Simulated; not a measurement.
# Li4Au2Ge2Se8, r2SCAN: a self-consistent calculation at fixed positions

Program: an electronic-structure code (development build), plane waves with its own PAW datasets. The cell is a known structure type with other elements put in, at an estimated volume. It was generated, and needn't be a real material.

## Input

Lengths are in Å, energies in eV and positions fractional. Keys for the starting density, mixing and convergence are left out.

```yaml
crystal:
  lattice:
    - [6.524611, 0.0, 0.0]
    - [0.0, 6.830749, 0.0]
    - [-0.009023, 0.0, 8.20887]
  atoms:
    - { symbol: Li, position: [0.05, 0.84, 0.89] }
    - { symbol: Li, position: [0.55, 0.16, 0.39] }
    - { symbol: Li, position: [0.54, 0.689, 0.114] }
    - { symbol: Li, position: [0.04, 0.311, 0.614] }
    - { symbol: Au, position: [0.5253, 0.67983, 0.64247] }
    - { symbol: Au, position: [0.0253, 0.32017, 0.14247] }
    - { symbol: Ge, position: [0.02507, 0.82275, 0.38942] }
    - { symbol: Ge, position: [0.52507, 0.17725, 0.88942] }
    - { symbol: Se, position: [0.64052, 0.34149, 0.65309] }
    - { symbol: Se, position: [0.14052, 0.65851, 0.15309] }
    - { symbol: Se, position: [0.64566, 0.85216, 0.88273] }
    - { symbol: Se, position: [0.14566, 0.14784, 0.38273] }
    - { symbol: Se, position: [0.66495, 0.81335, 0.39573] }
    - { symbol: Se, position: [0.16495, 0.18665, 0.89573] }
    - { symbol: Se, position: [0.15131, 0.6802, 0.62928] }
    - { symbol: Se, position: [0.65131, 0.3198, 0.12928] }
kpoints:
  mp_grid: { grid: [3, 3, 3], shift: [0.0, 0.0, 0.5] }
magnetization:
  spin_polarized: false
scf:
  occupations: { method: fermi_dirac }
  lower_state_search: "off"
hamiltonian:
  pseudopotentials: { kind: paw }
  xc: r2scan
basis:
  ecutwfc: 500
```

## Result

- Free energy: -79587.0114 eV per cell, -4974.1882 eV per atom (its zero depends on the PAW datasets)
- Energy extrapolated to zero smearing: -79586.8438 eV per cell
- Valence electrons: 206
- k-points at the start of the run: 10
- Spin: not polarised

Electrons near each atom are the smooth valence density's integral over a sphere (radii in Å: Li 1.40, Au 1.40, Ge 1.40, Se 1.40). The spheres may overlap, only waves up to 11 Å⁻¹ are summed, and the values aren't ionic charges.

| Atom | Electrons |
|---|---|
| Li 1 | 2.78 |
| Li 2 | 2.78 |
| Li 3 | 2.84 |
| Li 4 | 2.84 |
| Au 5 | 18.07 |
| Au 6 | 18.07 |
| Ge 7 | 13.13 |
| Ge 8 | 13.13 |
| Se 9 | 15.16 |
| Se 10 | 15.16 |
| Se 11 | 15.20 |
| Se 12 | 15.20 |
| Se 13 | 15.21 |
| Se 14 | 15.21 |
| Se 15 | 15.15 |
| Se 16 | 15.15 |

Long-wave Fourier components of the smooth valence density, as its integral over the cell times exp(-iG·r), in electrons:

| h k l | d, Å | Re | Im |
|---|---|---|---|
| 0 1 0 | 6.831 | -1.99 | 0.00 |
| 0 1 1 | 5.251 | -6.92 | -36.0 |
| 0 1 -1 | 5.251 | 6.92 | -36.0 |
| 1 0 -1 | 5.111 | 5.23 | 39.2 |
| 1 0 1 | 5.105 | -6.82 | -38.9 |
| 1 1 0 | 4.718 | -2.22 | -4.61 |
| 1 -1 0 | 4.718 | 2.22 | 4.61 |
| 0 0 2 | 4.104 | -2.12 | -6.01 |
| 1 1 -1 | 4.092 | -16.0 | 0.61 |
| 1 -1 -1 | 4.092 | -16.0 | 0.61 |
| 1 1 1 | 4.089 | -15.5 | 6.91 |
| 1 -1 1 | 4.089 | -15.5 | 6.91 |
| 0 1 2 | 3.518 | 13.2 | 69.2 |
| 0 1 -2 | 3.518 | 13.2 | -69.2 |

This state isn't known to be the ground state.
